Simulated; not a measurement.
# Cl6Na2, r2SCAN: a self-consistent calculation at fixed positions

Program: an electronic-structure code (development build), plane waves with its own PAW datasets. The cell is a known structure type with other elements put in, at an estimated volume. It was generated, and needn't be a real material.

## Input

Lengths are in Å, energies in eV and positions fractional. Keys for the starting density, mixing and convergence are left out.

```yaml
crystal:
  lattice:
    - [7.280111, 0.0, 0.0]
    - [-3.640055, 6.304761, 0.0]
    - [0.0, 0.0, 4.155837]
  atoms:
    - { symbol: Cl, position: [0.3877, 0.3019, 0.25] }
    - { symbol: Cl, position: [0.0858, 0.3877, 0.75] }
    - { symbol: Cl, position: [0.6981, 0.0858, 0.25] }
    - { symbol: Cl, position: [0.6123, 0.6981, 0.75] }
    - { symbol: Cl, position: [0.9142, 0.6123, 0.25] }
    - { symbol: Cl, position: [0.3019, 0.9142, 0.75] }
    - { symbol: Na, position: [0.3333, 0.6667, 0.25] }
    - { symbol: Na, position: [0.6666, 0.3333, 0.75] }
kpoints:
  mp_grid: { grid: [3, 3, 4], shift: [0.0, 0.0, 0.0] }
magnetization:
  spin_polarized: false
scf:
  occupations: { method: gaussian, width: 0.0607 }
  lower_state_search: "off"
hamiltonian:
  pseudopotentials: { kind: paw }
  xc: r2scan
basis:
  ecutwfc: 500
```

## Result

- Free energy: -9482.5306 eV per cell, -1185.3163 eV per atom (its zero depends on the PAW datasets)
- Energy extrapolated to zero smearing: -9482.5095 eV per cell
- Valence electrons: 60
- k-points at the start of the run: 15
- Spin: not polarised

Electrons near each atom are the smooth valence density's integral over a sphere (radii in Å: Cl 1.28, Na 1.40). The spheres may overlap, only waves up to 11 Å⁻¹ are summed, and the values aren't ionic charges.

| Atom | Electrons |
|---|---|
| Cl 1 | 5.99 |
| Cl 2 | 5.99 |
| Cl 3 | 5.99 |
| Cl 4 | 5.99 |
| Cl 5 | 5.99 |
| Cl 6 | 5.99 |
| Na 7 | 8.28 |
| Na 8 | 8.28 |

Long-wave Fourier components of the smooth valence density, as its integral over the cell times exp(-iG·r), in electrons:

| h k l | d, Å | Re | Im |
|---|---|---|---|
| 1 0 0 | 6.305 | -10.8 | 0.00 |
| 0 1 0 | 6.305 | -10.7 | 0.00 |
| 1 -1 0 | 6.305 | -10.8 | 0.00 |
| 1 1 0 | 3.640 | 4.35 | 0.00 |
| 2 -1 0 | 3.640 | 4.35 | 0.01 |
| 1 -2 0 | 3.640 | 4.35 | 0.00 |
| 1 0 1 | 3.470 | -5.40 | 0.00 |
| 1 0 -1 | 3.470 | 5.40 | 0.00 |
| 0 1 1 | 3.470 | 5.40 | 0.00 |
| 0 1 -1 | 3.470 | -5.40 | 0.00 |
| 1 -1 1 | 3.470 | 5.40 | 0.00 |
| 1 -1 -1 | 3.470 | -5.40 | 0.00 |
| 2 0 0 | 3.152 | -7.91 | 0.00 |
| 0 2 0 | 3.152 | -7.91 | 0.00 |

This state isn't known to be the ground state.
